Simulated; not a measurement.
# OH2, PBE: a self-consistent calculation at fixed positions

Program: an electronic-structure code (development build), plane waves with its own PAW datasets. The system is an isolated atom, molecule or cluster in a periodic box.

## Input

Lengths are in Å, energies in eV and positions fractional. Keys for the starting density, mixing and convergence are left out.

```yaml
crystal:
  lattice:
    - [9.699678, 0.0, 0.0]
    - [0.0, 9.902021, 0.0]
    - [0.0, 0.0, 10.657041]
  atoms:
    - { symbol: O, position: [0.474595586, 0.49741595, 0.494918551] }
    - { symbol: H, position: [0.525404414, 0.464897465, 0.56803914] }
    - { symbol: H, position: [0.525327718, 0.535102535, 0.43196086] }
kpoints:
  mp_grid: { grid: [1, 1, 1], shift: [0.0, 0.0, 0.0] }
magnetization:
  spin_polarized: false
scf:
  occupations: { method: gaussian, width: 0.0907 }
  lower_state_search: "off"
hamiltonian:
  pseudopotentials: { kind: paw }
  xc: pbe
basis:
  ecutwfc: 420
```

## Result

- Free energy: -599.0509 eV per cell, -199.6836 eV per atom (its zero depends on the PAW datasets)
- Energy extrapolated to zero smearing: -599.0509 eV per cell
- Valence electrons: 8
- k-points at the start of the run: 1
- Spin: not polarised

Electrons near each atom are the smooth valence density's integral over a sphere (radii in Å: O 0.95, H 0.66). The spheres may overlap, only waves up to 11 Å⁻¹ are summed, and the values aren't ionic charges.

| Atom | Electrons |
|---|---|
| O 1 | 6.01 |
| H 2 | 1.02 |
| H 3 | 1.20 |

Long-wave Fourier components of the smooth valence density, as its integral over the cell times exp(-iG·r), in electrons:

| h k l | d, Å | Re | Im |
|---|---|---|---|
| 0 0 1 | 10.657 | -7.65 | -0.20 |
| 0 1 0 | 9.902 | -7.66 | -0.10 |
| 1 0 0 | 9.700 | -7.59 | -0.82 |
| 0 1 1 | 7.254 | 7.40 | 0.30 |
| 0 1 -1 | 7.254 | 7.27 | -0.10 |
| 1 0 1 | 7.173 | 7.24 | 1.00 |
| 1 0 -1 | 7.173 | 7.30 | 0.61 |
| 1 1 0 | 6.929 | 7.27 | 0.89 |
| 1 -1 0 | 6.929 | 7.29 | 0.69 |
| 1 1 1 | 5.809 | -7.00 | -1.04 |
| 1 1 -1 | 5.809 | -6.92 | -0.71 |
| 1 -1 1 | 5.809 | -6.89 | -0.89 |
| 1 -1 -1 | 5.809 | -7.08 | -0.48 |
| 0 0 2 | 5.329 | 6.72 | 0.38 |

This state isn't known to be the ground state.
